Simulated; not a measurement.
# Rh3F9, a composed functional: a self-consistent calculation at fixed positions

Program: an electronic-structure code (development build), plane waves with its own PAW datasets. The cell is strained, with displaced atoms. It was generated, and needn't be a real material.

## Input

Lengths are in Å, energies in eV and positions fractional. Keys for the starting density, mixing and convergence are left out.

```yaml
crystal:
  lattice:
    - [2.494988, 4.304307, 0.071692]
    - [-2.401535, 4.250352, 0.070498]
    - [0.001665, 0.114561, 7.010596]
  atoms:
    - { symbol: Rh, position: [0.973566, 0.023418, 0.999881] }
    - { symbol: Rh, position: [0.35079, 0.313562, 0.672441] }
    - { symbol: Rh, position: [0.668156, 0.64743, 0.325676] }
    - { symbol: F, position: [0.703031, 0.997537, 0.507025] }
    - { symbol: F, position: [0.320643, 0.71308, 0.503483] }
    - { symbol: F, position: [0.975819, 0.344571, 0.51714] }
    - { symbol: F, position: [0.133411, 0.684832, 0.163622] }
    - { symbol: F, position: [0.186008, 0.166136, 0.165285] }
    - { symbol: F, position: [0.652152, 0.165363, 0.159683] }
    - { symbol: F, position: [0.873035, 0.313328, 0.85346] }
    - { symbol: F, position: [0.334847, 0.802328, 0.834845] }
    - { symbol: F, position: [0.832613, 0.822948, 0.849211] }
kpoints:
  mp_grid: { grid: [4, 4, 3], shift: [0.0, 0.0, 0.5] }
magnetization:
  spin_polarized: false
scf:
  occupations: { method: fermi_dirac }
  lower_state_search: "off"
hamiltonian:
  pseudopotentials: { kind: paw }
  xc: { exchange: { b88: 0.62, pbe: 0.38 }, correlation: pbe }
basis:
  ecutwfc: 420
```

## Result

- Free energy: -26508.2823 eV per cell, -2209.0235 eV per atom (its zero depends on the PAW datasets)
- Energy extrapolated to zero smearing: -26508.0976 eV per cell
- Valence electrons: 114
- k-points at the start of the run: 26
- Spin: not polarised

Electrons near each atom are the smooth valence density's integral over a sphere (radii in Å: Rh 1.40, F 0.96). The spheres may overlap, only waves up to 11 Å⁻¹ are summed, and the values aren't ionic charges.

| Atom | Electrons |
|---|---|
| Rh 1 | 18.78 |
| Rh 2 | 15.68 |
| Rh 3 | 15.75 |
| F 4 | 6.61 |
| F 5 | 6.62 |
| F 6 | 6.64 |
| F 7 | 6.74 |
| F 8 | 6.67 |
| F 9 | 6.77 |
| F 10 | 6.99 |
| F 11 | 6.68 |
| F 12 | 6.72 |

Long-wave Fourier components of the smooth valence density, as the integral over the cell of the density times exp(-iG·r), in electrons:

| h k l | d, Å | Re | Im |
|---|---|---|---|
| 0 0 1 | 7.008 | 2.79 | 0.44 |
| 1 0 0 | 4.289 | 7.50 | 3.37 |
| 1 1 0 | 4.275 | 6.92 | -0.44 |
| 0 1 0 | 4.209 | 7.36 | -1.71 |
| 1 1 1 | 3.704 | 8.46 | 1.89 |
| 1 0 1 | 3.686 | 30.6 | 0.95 |
| 0 1 1 | 3.634 | 28.8 | -0.69 |
| 1 0 -1 | 3.632 | 10.1 | 1.02 |
| 1 1 -1 | 3.597 | 26.8 | 1.97 |
| 0 1 -1 | 3.582 | 9.20 | -2.80 |
| 0 0 2 | 3.504 | 1.33 | -1.48 |
| 1 1 2 | 2.755 | 36.9 | 1.98 |
| 1 0 2 | 2.736 | -5.78 | 5.63 |
| 0 1 2 | 2.715 | -8.60 | -3.20 |

This state isn't known to be the ground state.
